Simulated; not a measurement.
# Sr2F2Cl2, PBE: a self-consistent calculation at fixed positions

Program: an electronic-structure code (development build), plane waves with its own PAW datasets. The cell is a slab in vacuum. It was generated, and needn't be a real material.

## Input

Lengths are in Å, energies in eV and positions fractional. Keys for the starting density, mixing and convergence are left out.

```yaml
crystal:
  lattice:
    - [6.917195, 0.0, 0.0]
    - [-0.056328, -4.088424, 0.0]
    - [0.0, 0.0, 19.27280797]
  atoms:
    - { symbol: Sr, position: [0.178268, 0.225126, 0.56100721] }
    - { symbol: Sr, position: [0.816664, 0.717411, 0.43899279] }
    - { symbol: F, position: [0.972011, 0.265687, 0.44391452] }
    - { symbol: F, position: [0.973995, 0.709428, 0.54666059] }
    - { symbol: Cl, position: [0.607505, 0.187096, 0.54422441] }
    - { symbol: Cl, position: [0.353491, 0.749464, 0.46699482] }
kpoints:
  mp_grid: { grid: [3, 5, 1], shift: [0.5, 0.0, 0.0] }
magnetization:
  spin_polarized: false
scf:
  occupations: { method: fermi_dirac }
hamiltonian:
  pseudopotentials: { kind: paw }
  xc: pbe
basis:
  ecutwfc: 420
```

## Result

- Free energy: -10874.7811 eV per cell, -1812.4635 eV per atom (its zero depends on the PAW datasets)
- Energy extrapolated to zero smearing: -10874.7811 eV per cell
- Valence electrons: 48
- k-points at the start of the run: 8
- Spin: not polarised

Electrons near each atom are the smooth valence density's integral over a sphere (radii in Å: Sr 1.40, F 0.96, Cl 1.28). The spheres may overlap, only waves up to 11 Å⁻¹ are summed, and the values aren't ionic charges.

| Atom | Electrons |
|---|---|
| Sr 1 | 7.98 |
| Sr 2 | 8.10 |
| F 3 | 6.73 |
| F 4 | 6.71 |
| Cl 5 | 6.22 |
| Cl 6 | 6.23 |

Long-wave Fourier components of the smooth valence density, as its integral over the cell times exp(-iG·r), in electrons:

| h k l | d, Å | Re | Im |
|---|---|---|---|
| 0 0 1 | 19.273 | -44.8 | 0.09 |
| 0 0 2 | 9.636 | 36.0 | -0.19 |
| 1 0 0 | 6.917 | 11.4 | 1.38 |
| 1 0 1 | 6.510 | -7.44 | -2.11 |
| 1 0 -1 | 6.510 | -13.5 | -0.29 |
| 0 0 3 | 6.424 | -23.7 | 0.30 |
| 1 0 2 | 5.619 | 2.57 | 2.24 |
| 1 0 -2 | 5.619 | 13.1 | -0.85 |
| 0 0 4 | 4.818 | 10.4 | -0.46 |
| 1 0 3 | 4.707 | 2.11 | -1.74 |
| 1 0 -3 | 4.707 | -10.3 | 1.74 |
| 0 1 0 | 4.088 | -0.62 | 0.16 |
| 0 1 1 | 3.999 | 3.34 | 0.73 |
| 0 1 -1 | 3.999 | -2.19 | -1.44 |

This state isn't known to be the ground state.
